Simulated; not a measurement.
# KHoSe2, r2SCAN: a self-consistent calculation at fixed positions

Program: an electronic-structure code (development build), plane waves with its own PAW datasets. The cell is a known structure type with other elements put in, then strained and with its atoms displaced. It was generated, and needn't be a real material.

## Input

Lengths are in Å, energies in eV and positions fractional. Keys for the starting density, mixing and convergence are left out.

```yaml
crystal:
  lattice:
    - [4.129249, -0.043792, 0.000381]
    - [-2.10255, 3.530772, 0.05105]
    - [-2.076574, 1.299131, 7.486046]
  atoms:
    - { symbol: K, position: [0.995746, 0.945322, 0.99946] }
    - { symbol: Ho, position: [0.576485, 0.505973, 0.538378] }
    - { symbol: Se, position: [0.234835, 0.702237, 0.711825] }
    - { symbol: Se, position: [0.785838, 0.200377, 0.2958] }
kpoints:
  mp_grid: { grid: [5, 5, 3], shift: [0.5, 0.5, 0.5] }
magnetization:
  spin_polarized: false
scf:
  occupations: { method: gaussian, width: 0.0356 }
  lower_state_search: standard
hamiltonian:
  pseudopotentials: { kind: paw }
  xc: r2scan
basis:
  ecutwfc: 500
```

## Result

- Free energy: -23833.3447 eV per cell, -5958.3362 eV per atom (its zero depends on the PAW datasets)
- Energy extrapolated to zero smearing: -23833.3313 eV per cell
- Valence electrons: 62
- k-points at the start of the run: 38
- Spin: not polarised

Electrons near each atom are the smooth valence density's integral over a sphere (radii in Å: K 1.40, Ho 1.40, Se 1.40). The spheres may overlap, only waves up to 11 Å⁻¹ are summed, and the values aren't ionic charges.

| Atom | Electrons |
|---|---|
| K 1 | 7.89 |
| Ho 2 | 18.96 |
| Se 3 | 15.32 |
| Se 4 | 15.08 |

Long-wave Fourier components of the smooth valence density, as its integral over the cell times exp(-iG·r), in electrons:

| h k l | d, Å | Re | Im |
|---|---|---|---|
| 0 0 1 | 7.467 | -18.5 | 4.72 |
| 0 0 2 | 3.733 | -1.93 | -6.06 |
| 1 -1 -1 | 3.554 | -6.91 | 0.40 |
| 1 0 0 | 3.490 | -3.54 | 6.73 |
| 0 1 0 | 3.450 | -9.23 | 2.57 |
| 1 -1 0 | 3.406 | -3.26 | 0.46 |
| 0 1 1 | 3.375 | -2.68 | -8.49 |
| 1 0 -1 | 3.348 | -3.72 | -2.37 |
| 1 -1 -2 | 3.043 | 38.1 | -7.67 |
| 1 0 1 | 3.004 | 35.1 | -10.5 |
| 0 1 -1 | 2.934 | 37.4 | 11.1 |
| 0 1 2 | 2.801 | 3.35 | 10.7 |
| 1 -1 1 | 2.783 | 2.55 | 3.28 |
| 1 0 -2 | 2.750 | -0.65 | -0.01 |

This state isn't known to be the ground state.
